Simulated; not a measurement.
# AuZr, r2SCAN: a self-consistent calculation at fixed positions

Program: an electronic-structure code (development build), plane waves with its own PAW datasets. The cell is a known structure type with other elements put in, then strained and with its atoms displaced. It was generated, and needn't be a real material.

## Input

Lengths are in Å, energies in eV and positions fractional. Keys for the starting density, mixing and convergence are left out.

```yaml
crystal:
  lattice:
    - [3.322236, -0.01632, -0.006374]
    - [-0.01632, 3.433092, 0.057224]
    - [-0.006374, 0.057224, 3.219787]
  atoms:
    - { symbol: Au, position: [0.082388, 0.912508, 0.032193] }
    - { symbol: Zr, position: [0.45313, 0.445364, 0.451249] }
kpoints:
  mp_grid: { grid: [5, 5, 6], shift: [0.5, 0.0, 0.5] }
magnetization:
  spin_polarized: false
scf:
  occupations: { method: fermi_dirac, width: 0.0451 }
  lower_state_search: "off"
hamiltonian:
  pseudopotentials: { kind: paw }
  xc: r2scan
basis:
  ecutwfc: 500
```

## Result

- Free energy: -17358.6486 eV per cell, -8679.3243 eV per atom (its zero depends on the PAW datasets)
- Energy extrapolated to zero smearing: -17358.6413 eV per cell
- Valence electrons: 31
- k-points at the start of the run: 75
- Spin: not polarised

Electrons near each atom are the smooth valence density's integral over a sphere (radii in Å: Au 1.40, Zr 1.40). The spheres may overlap, only waves up to 11 Å⁻¹ are summed, and the values aren't ionic charges.

| Atom | Electrons |
|---|---|
| Au 1 | 18.28 |
| Zr 2 | 10.29 |

Long-wave Fourier components of the smooth valence density, as its integral over the cell times exp(-iG·r), in electrons:

| h k l | d, Å | Re | Im |
|---|---|---|---|
| 0 1 0 | 3.431 | 4.66 | 4.53 |
| 1 0 0 | 3.322 | 4.76 | -8.30 |
| 0 0 1 | 3.218 | 6.11 | -4.48 |
| 1 -1 0 | 2.398 | 8.72 | -8.27 |
| 0 1 1 | 2.389 | 12.0 | 5.72 |
| 1 1 0 | 2.376 | 12.5 | 2.81 |
| 1 0 -1 | 2.316 | 12.4 | -2.77 |
| 0 1 -1 | 2.308 | 10.5 | 6.12 |
| 1 0 1 | 2.307 | 9.85 | -3.49 |
| 1 -1 -1 | 1.948 | 1.47 | -4.01 |
| 1 1 1 | 1.931 | 4.67 | -3.52 |
| 1 -1 1 | 1.899 | -0.94 | -6.74 |
| 1 1 -1 | 1.892 | 3.44 | 0.56 |
| 0 2 0 | 1.716 | 4.06 | 6.05 |

This state isn't known to be the ground state.
